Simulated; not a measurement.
# Cr2, PBE with spin-orbit coupling: a self-consistent calculation at fixed positions

Program: an electronic-structure code (development build), plane waves with its own PAW datasets. The cell is a known structure type with other elements put in, at an estimated volume. It was generated, and needn't be a real material.

## Input

Lengths are in Å, energies in eV and positions fractional. Keys for the starting density, mixing and convergence are left out.

```yaml
crystal:
  lattice:
    - [-3.015734, 3.015734, 3.015734]
    - [1.507867, -1.507867, 1.507867]
    - [1.507867, 1.507867, -1.507867]
  atoms:
    - { symbol: Cr, position: [0.0, 0.0, 0.0], spin: 2.11, spin_axis: [-0.10492, 0.6756, -0.72976] }
    - { symbol: Cr, position: [0.5, 0.0, 0.0], spin: 2.11, spin_axis: [0.50371, -0.85876, 0.09384] }
kpoints:
  mp_grid: { grid: [4, 8, 8], shift: [0.0, 0.0, 0.0] }
magnetization:
  noncollinear: true
  spin_orbit: true
scf:
  occupations: { method: fermi_dirac }
hamiltonian:
  pseudopotentials: { kind: paw_fr }
  xc: pbe
basis:
  ecutwfc: 420
```

## Result

The moments were held by a constraint that the input above leaves out: spin_locking {"lock_directions": true}.

- Free energy: -6755.2497 eV per cell, -3377.6249 eV per atom (its zero depends on the PAW datasets)
- Energy extrapolated to zero smearing: -6755.2246 eV per cell
- Valence electrons: 28
- k-points at the start of the run: 132
- Spin: spinor wavefunctions, with every site's spin moment under 0.01 μB

Electrons near each atom are the smooth valence density's integral over a sphere (radii in Å: Cr 1.40). The spheres may overlap, only waves up to 11 Å⁻¹ are summed, and the values aren't ionic charges.

| Atom | Electrons |
|---|---|
| Cr 1 | 13.48 |
| Cr 2 | 13.48 |

Long-wave Fourier components of the smooth valence density, as its integral over the cell times exp(-iG·r), in electrons:

| h k l | d, Å | Re | Im |
|---|---|---|---|
| 0 0 1 | 2.132 | 14.0 | 0.00 |
| 0 1 0 | 2.132 | 14.0 | 0.00 |
| 0 1 -1 | 2.132 | 14.0 | 0.00 |
| 2 0 0 | 2.132 | 14.0 | 0.00 |
| 2 0 -1 | 2.132 | 14.0 | 0.00 |
| 2 -1 0 | 2.132 | 14.0 | 0.00 |
| 2 1 -1 | 1.508 | 8.92 | 0.00 |
| 2 -1 1 | 1.508 | 8.92 | 0.00 |
| 2 -1 -1 | 1.508 | 8.92 | 0.00 |
| 0 1 1 | 1.231 | 6.06 | 0.00 |
| 0 1 -2 | 1.231 | 6.06 | 0.00 |
| 0 2 -1 | 1.231 | 6.06 | 0.00 |
| 2 0 1 | 1.231 | 6.06 | 0.00 |
| 2 0 -2 | 1.231 | 6.06 | 0.00 |
